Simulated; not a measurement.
# Hf4C4, a composed functional: a self-consistent calculation at fixed positions

Program: an electronic-structure code (development build), plane waves with its own PAW datasets. The cell is strained, with displaced atoms. It was generated, and needn't be a real material.

## Input

Lengths are in Å, energies in eV and positions fractional. Keys for the starting density, mixing and convergence are left out.

```yaml
crystal:
  lattice:
    - [-2.219606, 2.200619, 4.405999]
    - [2.21295, -2.317454, 4.461089]
    - [2.211275, 2.254035, -0.030873]
  atoms:
    - { symbol: Hf, position: [0.0068, 0.994069, 0.041291] }
    - { symbol: Hf, position: [0.979529, 0.476926, 0.498496] }
    - { symbol: Hf, position: [0.522472, 0.966457, 0.492509] }
    - { symbol: Hf, position: [0.509641, 0.494582, 0.982307] }
    - { symbol: C, position: [0.275087, 0.220037, 0.04765] }
    - { symbol: C, position: [0.268925, 0.753423, 0.54138] }
    - { symbol: C, position: [0.74403, 0.255021, 0.497369] }
    - { symbol: C, position: [0.729638, 0.774481, 0.991053] }
kpoints:
  mp_grid: { grid: [4, 4, 6], shift: [0.0, 0.5, 0.5] }
magnetization:
  spin_polarized: false
scf:
  occupations: { method: fermi_dirac }
  lower_state_search: "off"
hamiltonian:
  pseudopotentials: { kind: paw }
  xc: { exchange: { rpbe: 0.58, rpw86: 0.42 }, correlation: pbe }
basis:
  ecutwfc: 420
```

## Result

- Free energy: -64049.4562 eV per cell, -8006.1820 eV per atom (its zero depends on the PAW datasets)
- Energy extrapolated to zero smearing: -64049.4403 eV per cell
- Valence electrons: 120
- k-points at the start of the run: 48
- Spin: not polarised

Electrons near each atom are the smooth valence density's integral over a sphere (radii in Å: Hf 1.40, C 1.06). The spheres may overlap, only waves up to 11 Å⁻¹ are summed, and the values aren't ionic charges.

| Atom | Electrons |
|---|---|
| Hf 1 | 24.64 |
| Hf 2 | 24.57 |
| Hf 3 | 25.07 |
| Hf 4 | 24.73 |
| C 5 | 4.02 |
| C 6 | 4.10 |
| C 7 | 4.23 |
| C 8 | 4.28 |

Long-wave Fourier components of the smooth valence density, as its integral over the cell times exp(-iG·r), in electrons:

| h k l | d, Å | Re | Im |
|---|---|---|---|
| 0 1 0 | 5.193 | 0.90 | 1.55 |
| 1 0 0 | 5.109 | -1.49 | 6.41 |
| 1 1 0 | 4.432 | 0.78 | -8.39 |
| 1 -1 0 | 3.164 | 0.71 | 3.32 |
| 0 0 1 | 3.157 | -0.75 | -3.66 |
| 0 1 -1 | 2.730 | 1.56 | 5.92 |
| 1 2 0 | 2.695 | -1.45 | 2.39 |
| 1 0 1 | 2.690 | -1.05 | -9.36 |
| 1 0 -1 | 2.680 | -0.39 | 1.30 |
| 0 1 1 | 2.666 | -0.55 | -7.36 |
| 2 1 0 | 2.660 | 1.18 | -6.76 |
| 0 2 0 | 2.596 | 52.6 | 13.3 |
| 1 1 -1 | 2.595 | 53.4 | 5.52 |
| 2 0 0 | 2.554 | 52.8 | -3.15 |

This state isn't known to be the ground state.
